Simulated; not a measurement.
# Zr4S2, r2SCAN: a self-consistent calculation at fixed positions

Program: an electronic-structure code (development build), plane waves with its own PAW datasets. The cell is a known structure type with other elements put in, at an estimated volume. It was generated, and needn't be a real material.

## Input

Lengths are in Å, energies in eV and positions fractional. Keys for the starting density, mixing and convergence are left out.

```yaml
crystal:
  lattice:
    - [-3.382693, 3.382693, 2.933014]
    - [3.382693, -3.382693, 2.933014]
    - [3.382693, 3.382693, -2.933014]
  atoms:
    - { symbol: Zr, position: [0.6704, 0.1704, 0.8408] }
    - { symbol: Zr, position: [0.1704, 0.3296, 0.5] }
    - { symbol: Zr, position: [0.3296, 0.8296, 0.1592] }
    - { symbol: Zr, position: [0.8296, 0.6704, 0.5] }
    - { symbol: S, position: [0.25, 0.25, 0.0] }
    - { symbol: S, position: [0.75, 0.75, 0.0] }
kpoints:
  mp_grid: { grid: [4, 4, 4], shift: [0.0, 0.0, 0.0] }
magnetization:
  spin_polarized: false
scf:
  occupations: { method: gaussian, width: 0.2236 }
  lower_state_search: "off"
hamiltonian:
  pseudopotentials: { kind: paw }
  xc: r2scan
basis:
  ecutwfc: 500
```

## Result

- Free energy: -18597.0153 eV per cell, -3099.5025 eV per atom (its zero depends on the PAW datasets)
- Energy extrapolated to zero smearing: -18596.9568 eV per cell
- Valence electrons: 60
- k-points at the start of the run: 13
- Spin: not polarised

Electrons near each atom are the smooth valence density's integral over a sphere (radii in Å: Zr 1.40, S 1.32). The spheres may overlap, only waves up to 11 Å⁻¹ are summed, and the values aren't ionic charges.

| Atom | Electrons |
|---|---|
| Zr 1 | 9.79 |
| Zr 2 | 9.79 |
| Zr 3 | 9.79 |
| Zr 4 | 9.79 |
| S 5 | 5.40 |
| S 6 | 5.40 |

Long-wave Fourier components of the smooth valence density, as its integral over the cell times exp(-iG·r), in electrons:

| h k l | d, Å | Re | Im |
|---|---|---|---|
| 0 0 1 | 4.784 | 0.41 | 0.00 |
| 1 -1 0 | 4.784 | 0.41 | 0.00 |
| 1 -1 1 | 3.383 | -8.01 | 0.00 |
| 1 -1 -1 | 3.383 | -8.01 | 0.00 |
| 1 1 -1 | 2.933 | 17.8 | 0.00 |
| 0 1 1 | 2.689 | 14.8 | 0.00 |
| 0 1 -2 | 2.689 | -14.8 | 0.00 |
| 1 0 1 | 2.689 | -14.8 | 0.00 |
| 1 0 -2 | 2.689 | 14.8 | 0.00 |
| 1 -2 0 | 2.689 | -14.8 | 0.00 |
| 1 -2 1 | 2.689 | 14.8 | 0.00 |
| 2 -1 0 | 2.689 | 14.8 | 0.00 |
| 2 -1 -1 | 2.689 | -14.8 | 0.00 |
| 0 2 -1 | 2.501 | -7.73 | 0.00 |

This state isn't known to be the ground state.
